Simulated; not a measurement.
# EuF8Li2, PBE: a self-consistent calculation at fixed positions

Program: an electronic-structure code (development build), plane waves with its own PAW datasets. The cell is a crystal's, with a point defect. It was generated, and needn't be a real material.

## Input

Lengths are in Å, energies in eV and positions fractional. Keys for the starting density, mixing and convergence are left out.

```yaml
crystal:
  lattice:
    - [0.00517, 5.4299, -0.005666]
    - [5.419671, 0.00517, 0.018061]
    - [2.693739, 2.723396, -5.610356]
  atoms:
    - { symbol: Eu, position: [0.757576, 0.248764, 0.501913] }
    - { symbol: F, position: [0.249078, 0.353778, 0.815393] }
    - { symbol: F, position: [0.109315, 0.190577, 0.307581] }
    - { symbol: F, position: [0.930213, 0.843959, 0.820465] }
    - { symbol: F, position: [0.567322, 0.509844, 0.304245] }
    - { symbol: F, position: [0.487566, 0.898976, 0.691811] }
    - { symbol: F, position: [0.643157, 0.063448, 0.18948] }
    - { symbol: F, position: [0.823288, 0.425489, 0.685796] }
    - { symbol: F, position: [0.183069, 0.744883, 0.18248] }
    - { symbol: Li, position: [0.484285, 0.49394, 0.004162] }
    - { symbol: Li, position: [0.23918, 0.739874, 0.496989] }
kpoints:
  mp_grid: { grid: [4, 4, 3], shift: [0.5, 0.0, 0.0] }
magnetization:
  spin_polarized: false
scf:
  occupations: { method: fermi_dirac }
  lower_state_search: "off"
hamiltonian:
  pseudopotentials: { kind: paw }
  xc: pbe
basis:
  ecutwfc: 420
```

## Result

- Free energy: -15637.9313 eV per cell, -1421.6301 eV per atom (its zero depends on the PAW datasets)
- Energy extrapolated to zero smearing: -15637.4239 eV per cell
- Valence electrons: 79
- k-points at the start of the run: 24
- Spin: not polarised

Electrons near each atom are the smooth valence density's integral over a sphere (radii in Å: Eu 1.40, F 0.96, Li 1.40). The spheres may overlap, only waves up to 11 Å⁻¹ are summed, and the values aren't ionic charges.

| Atom | Electrons |
|---|---|
| Eu 1 | 15.19 |
| F 2 | 6.48 |
| F 3 | 6.69 |
| F 4 | 6.47 |
| F 5 | 6.62 |
| F 6 | 6.66 |
| F 7 | 6.47 |
| F 8 | 6.68 |
| F 9 | 6.49 |
| Li 10 | 2.39 |
| Li 11 | 2.38 |

Long-wave Fourier components of the smooth valence density, as its integral over the cell times exp(-iG·r), in electrons:

| h k l | d, Å | Re | Im |
|---|---|---|---|
| 0 0 1 | 5.617 | -12.4 | -0.25 |
| 0 1 0 | 4.894 | -1.43 | -11.3 |
| 1 0 1 | 4.893 | -2.99 | -10.1 |
| 1 0 0 | 4.885 | -1.35 | 9.71 |
| 0 1 1 | 4.869 | -0.77 | 12.1 |
| 1 1 1 | 3.840 | -10.4 | -0.07 |
| 1 -1 0 | 3.832 | -11.3 | 2.33 |
| 1 -1 1 | 3.175 | 14.5 | -0.79 |
| 1 1 0 | 3.175 | 12.6 | -0.39 |
| 1 1 2 | 3.165 | 11.9 | 0.58 |
| 1 -1 -1 | 3.156 | 12.4 | 0.35 |
| 0 1 -1 | 3.090 | 3.71 | 13.0 |
| 1 0 2 | 3.086 | 5.64 | 14.2 |
| 1 0 -1 | 3.079 | 3.72 | -14.7 |

This state isn't known to be the ground state.
